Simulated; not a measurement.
# HoSn3, PBE: a self-consistent calculation at fixed positions

Program: an electronic-structure code (development build), plane waves with its own PAW datasets. The cell is a known structure type with other elements put in, then strained and with its atoms displaced. It was generated, and needn't be a real material.

## Input

Lengths are in Å, energies in eV and positions fractional. Keys for the starting density, mixing and convergence are left out.

```yaml
crystal:
  lattice:
    - [4.758454, 0.006862, -0.018098]
    - [0.006862, 4.697685, 0.033032]
    - [-0.018098, 0.033032, 4.720422]
  atoms:
    - { symbol: Ho, position: [0.010715, 0.013583, 0.00357] }
    - { symbol: Sn, position: [0.99791, 0.500995, 0.501586] }
    - { symbol: Sn, position: [0.492693, 0.993534, 0.506424] }
    - { symbol: Sn, position: [0.50083, 0.498837, 0.993895] }
kpoints:
  mp_grid: { grid: [4, 4, 4], shift: [0.0, 0.5, 0.5] }
magnetization:
  spin_polarized: false
scf:
  occupations: { method: fermi_dirac }
  lower_state_search: "off"
hamiltonian:
  pseudopotentials: { kind: paw }
  xc: pbe
basis:
  ecutwfc: 420
```

## Result

- Free energy: -29391.6594 eV per cell, -7347.9148 eV per atom (its zero depends on the PAW datasets)
- Energy extrapolated to zero smearing: -29391.3270 eV per cell
- Valence electrons: 63
- k-points at the start of the run: 32
- Spin: not polarised

Electrons near each atom are the smooth valence density's integral over a sphere (radii in Å: Ho 1.40, Sn 1.40). The spheres may overlap, only waves up to 11 Å⁻¹ are summed, and the values aren't ionic charges.

| Atom | Electrons |
|---|---|
| Ho 1 | 18.96 |
| Sn 2 | 12.21 |
| Sn 3 | 12.20 |
| Sn 4 | 12.20 |

Long-wave Fourier components of the smooth valence density, as its integral over the cell times exp(-iG·r), in electrons:

| h k l | d, Å | Re | Im |
|---|---|---|---|
| 1 0 0 | 4.758 | 6.18 | -1.46 |
| 0 0 1 | 4.720 | 6.19 | 0.58 |
| 0 1 0 | 4.697 | 6.12 | -1.04 |
| 1 0 -1 | 3.364 | 5.56 | 0.29 |
| 0 1 1 | 3.353 | 5.54 | -2.12 |
| 1 1 0 | 3.348 | 5.45 | -3.04 |
| 1 0 1 | 3.338 | 5.53 | -1.58 |
| 1 -1 0 | 3.338 | 5.58 | -0.07 |
| 0 1 -1 | 3.306 | 5.57 | -1.32 |
| 1 -1 -1 | 2.745 | 35.2 | 0.69 |
| 1 1 1 | 2.737 | 34.9 | -1.60 |
| 1 1 -1 | 2.725 | 34.8 | -0.85 |
| 1 -1 1 | 2.706 | 34.7 | -0.05 |
| 2 0 0 | 2.379 | 30.5 | -0.83 |

This state isn't known to be the ground state.
